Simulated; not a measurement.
# Ga2Si2O6, PBE: a self-consistent calculation at fixed positions

Program: an electronic-structure code (development build), plane waves with its own PAW datasets. The cell is a known structure type with other elements put in, at an estimated volume. It was generated, and needn't be a real material.

## Input

Lengths are in Å, energies in eV and positions fractional. Keys for the starting density, mixing and convergence are left out.

```yaml
crystal:
  lattice:
    - [2.430212, 4.209244, 0.0]
    - [-2.430212, 4.209244, 0.0]
    - [0.0, -2.806162, 5.032835]
  atoms:
    - { symbol: Ga, position: [0.0, 0.0, 0.0] }
    - { symbol: Ga, position: [0.5, 0.5, 0.5] }
    - { symbol: Si, position: [0.25, 0.25, 0.75] }
    - { symbol: Si, position: [0.75, 0.75, 0.25] }
    - { symbol: O, position: [0.55172, 0.94828, 0.75] }
    - { symbol: O, position: [0.25, 0.55172, 0.75] }
    - { symbol: O, position: [0.94828, 0.25, 0.75] }
    - { symbol: O, position: [0.44828, 0.05172, 0.25] }
    - { symbol: O, position: [0.75, 0.44828, 0.25] }
    - { symbol: O, position: [0.05172, 0.75, 0.25] }
kpoints:
  mp_grid: { grid: [5, 5, 4], shift: [0.0, 0.0, 0.0] }
magnetization:
  spin_polarized: false
scf:
  occupations: { method: cold, width: 0.0304 }
  lower_state_search: "off"
hamiltonian:
  pseudopotentials: { kind: paw }
  xc: pbe
basis:
  ecutwfc: 420
```

## Result

- Free energy: -12240.2289 eV per cell, -1224.0229 eV per atom (its zero depends on the PAW datasets)
- Energy extrapolated to zero smearing: -12240.2287 eV per cell
- Valence electrons: 70
- k-points at the start of the run: 33
- Spin: not polarised

Electrons near each atom are the smooth valence density's integral over a sphere (radii in Å: Ga 1.40, Si 1.40, O 0.95). The spheres may overlap, only waves up to 11 Å⁻¹ are summed, and the values aren't ionic charges.

| Atom | Electrons |
|---|---|
| Ga 1 | 12.30 |
| Ga 2 | 12.30 |
| Si 3 | 8.66 |
| Si 4 | 8.66 |
| O 5 | 5.96 |
| O 6 | 5.96 |
| O 7 | 5.96 |
| O 8 | 5.96 |
| O 9 | 5.96 |
| O 10 | 5.96 |

Long-wave Fourier components of the smooth valence density, as its integral over the cell times exp(-iG·r), in electrons:

| h k l | d, Å | Re | Im |
|---|---|---|---|
| 0 1 -1 | 3.676 | 13.2 | 0.00 |
| 1 1 0 | 3.676 | 13.2 | 0.00 |
| 1 0 -1 | 3.676 | 13.2 | 0.00 |
| 0 1 1 | 2.810 | 22.3 | 0.00 |
| 1 0 1 | 2.810 | 22.3 | 0.00 |
| 1 1 -2 | 2.810 | 22.3 | 0.00 |
| 0 0 2 | 2.516 | -8.83 | 0.00 |
| 1 2 -1 | 2.430 | 5.70 | 0.00 |
| 1 -1 0 | 2.430 | 5.70 | 0.00 |
| 2 1 -1 | 2.430 | 5.70 | 0.00 |
| 1 2 0 | 2.188 | -17.2 | 0.00 |
| 1 2 -2 | 2.188 | 17.2 | 0.00 |
| 2 1 0 | 2.188 | 17.2 | 0.00 |
| 2 1 -2 | 2.188 | -17.2 | 0.00 |

This state isn't known to be the ground state.
